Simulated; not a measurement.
# SeHgAu, PBEsol: a self-consistent calculation at fixed positions

Program: an electronic-structure code (development build), plane waves with its own PAW datasets. The cell is a known structure type with other elements put in, then strained and with its atoms displaced. It was generated, and needn't be a real material.

## Input

Lengths are in Å, energies in eV and positions fractional. Keys for the starting density, mixing and convergence are left out.

```yaml
crystal:
  lattice:
    - [0.114894, 3.199852, 3.360515]
    - [3.130268, 0.040236, 3.435173]
    - [3.200746, 3.344988, -0.030242]
  atoms:
    - { symbol: Se, position: [0.520899, 0.503097, 0.468615] }
    - { symbol: Hg, position: [0.989251, 0.010501, 0.004386] }
    - { symbol: Au, position: [0.253622, 0.284515, 0.257153] }
kpoints:
  mp_grid: { grid: [5, 5, 5], shift: [0.5, 0.0, 0.5] }
magnetization:
  spin_polarized: false
scf:
  occupations: { method: fermi_dirac }
  lower_state_search: "off"
hamiltonian:
  pseudopotentials: { kind: paw }
  xc: pbesol
basis:
  ecutwfc: 420
```

## Result

- Free energy: -32098.8834 eV per cell, -10699.6278 eV per atom (its zero depends on the PAW datasets)
- Energy extrapolated to zero smearing: -32098.8640 eV per cell
- Valence electrons: 55
- k-points at the start of the run: 63
- Spin: not polarised

Electrons near each atom are the smooth valence density's integral over a sphere (radii in Å: Se 1.40, Hg 1.40, Au 1.40). The spheres may overlap, only waves up to 11 Å⁻¹ are summed, and the values aren't ionic charges.

| Atom | Electrons |
|---|---|
| Se 1 | 14.84 |
| Hg 2 | 18.59 |
| Au 3 | 17.85 |

Long-wave Fourier components of the smooth valence density, as its integral over the cell times exp(-iG·r), in electrons:

| h k l | d, Å | Re | Im |
|---|---|---|---|
| 0 0 1 | 3.849 | 2.01 | -16.8 |
| 1 1 1 | 3.808 | 6.27 | 12.4 |
| 0 1 0 | 3.730 | -0.67 | -14.1 |
| 1 0 0 | 3.622 | 1.99 | -10.9 |
| 1 1 0 | 3.411 | 12.7 | 1.36 |
| 1 0 1 | 3.247 | 12.1 | 2.13 |
| 0 1 1 | 3.104 | 12.0 | 3.88 |
| 0 1 -1 | 2.390 | 27.8 | -3.90 |
| 2 1 1 | 2.315 | 26.8 | -3.02 |
| 1 2 1 | 2.313 | 26.1 | -4.88 |
| 1 1 2 | 2.312 | 26.5 | -1.23 |
| 1 0 -1 | 2.279 | 26.2 | -1.72 |
| 1 -1 0 | 2.181 | 25.0 | 1.81 |
| 1 1 -1 | 2.050 | -0.81 | -4.22 |

This state isn't known to be the ground state.
